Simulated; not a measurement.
# Sb4Er2Ni8, PBE: a self-consistent calculation at fixed positions

Program: an electronic-structure code (development build), plane waves with its own PAW datasets. The cell is a known structure type with other elements put in, then strained and with its atoms displaced. It was generated, and needn't be a real material.

## Input

Lengths are in Å, energies in eV and positions fractional. Keys for the starting density, mixing and convergence are left out.

```yaml
crystal:
  lattice:
    - [7.318493, -0.051943, 0.047786]
    - [-0.051943, 7.314767, -0.002351]
    - [0.024881, -0.001224, 3.819959]
  atoms:
    - { symbol: Sb, position: [0.236296, 0.790326, 0.009269] }
    - { symbol: Sb, position: [0.75697, 0.702869, 0.515985] }
    - { symbol: Sb, position: [0.809024, 0.219014, 0.963724] }
    - { symbol: Sb, position: [0.28119, 0.276116, 0.463149] }
    - { symbol: Er, position: [0.035239, 0.993841, 0.492936] }
    - { symbol: Er, position: [0.486794, 0.494465, 0.999205] }
    - { symbol: Ni, position: [0.353764, 0.0988, 0.986471] }
    - { symbol: Ni, position: [0.391379, 0.843753, 0.484232] }
    - { symbol: Ni, position: [0.643631, 0.909204, 0.990658] }
    - { symbol: Ni, position: [0.58855, 0.153184, 0.529726] }
    - { symbol: Ni, position: [0.854136, 0.406426, 0.524304] }
    - { symbol: Ni, position: [0.919027, 0.640128, 0.022111] }
    - { symbol: Ni, position: [0.138817, 0.59556, 0.465258] }
    - { symbol: Ni, position: [0.112678, 0.364198, 0.022046] }
kpoints:
  mp_grid: { grid: [3, 3, 5], shift: [0.0, 0.5, 0.5] }
magnetization:
  spin_polarized: false
scf:
  occupations: { method: fermi_dirac }
  lower_state_search: "off"
hamiltonian:
  pseudopotentials: { kind: paw }
  xc: pbe
basis:
  ecutwfc: 420
```

## Result

- Free energy: -96828.8489 eV per cell, -6916.3464 eV per atom (its zero depends on the PAW datasets)
- Energy extrapolated to zero smearing: -96828.2044 eV per cell
- Valence electrons: 248
- k-points at the start of the run: 23
- Spin: not polarised

Electrons near each atom are the smooth valence density's integral over a sphere (radii in Å: Sb 1.40, Er 1.40, Ni 1.38). The spheres may overlap, only waves up to 11 Å⁻¹ are summed, and the values aren't ionic charges.

| Atom | Electrons |
|---|---|
| Sb 1 | 13.90 |
| Sb 2 | 13.65 |
| Sb 3 | 13.67 |
| Sb 4 | 13.90 |
| Er 5 | 20.31 |
| Er 6 | 20.19 |
| Ni 7 | 18.21 |
| Ni 8 | 18.20 |
| Ni 9 | 17.76 |
| Ni 10 | 17.92 |
| Ni 11 | 18.32 |
| Ni 12 | 18.25 |
| Ni 13 | 18.12 |
| Ni 14 | 18.25 |

Long-wave Fourier components of the smooth valence density, as its integral over the cell times exp(-iG·r), in electrons:

| h k l | d, Å | Re | Im |
|---|---|---|---|
| 1 0 0 | 7.317 | 4.17 | -11.0 |
| 0 1 0 | 7.314 | -3.03 | -0.56 |
| 1 -1 0 | 5.210 | -28.0 | -8.27 |
| 1 1 0 | 5.137 | -26.3 | -0.04 |
| 0 0 1 | 3.820 | 0.53 | -1.94 |
| 2 0 0 | 3.659 | -0.80 | 4.50 |
| 0 2 0 | 3.657 | 2.16 | 0.33 |
| 1 0 1 | 3.404 | -26.6 | -6.42 |
| 0 1 -1 | 3.386 | -16.2 | -7.03 |
| 0 1 1 | 3.385 | -3.61 | 3.73 |
| 1 0 -1 | 3.368 | -1.53 | 5.39 |
| 2 -1 0 | 3.291 | -2.50 | -7.41 |
| 1 -2 0 | 3.290 | -4.60 | 0.96 |
| 2 1 0 | 3.254 | -2.52 | -7.71 |

This state isn't known to be the ground state.
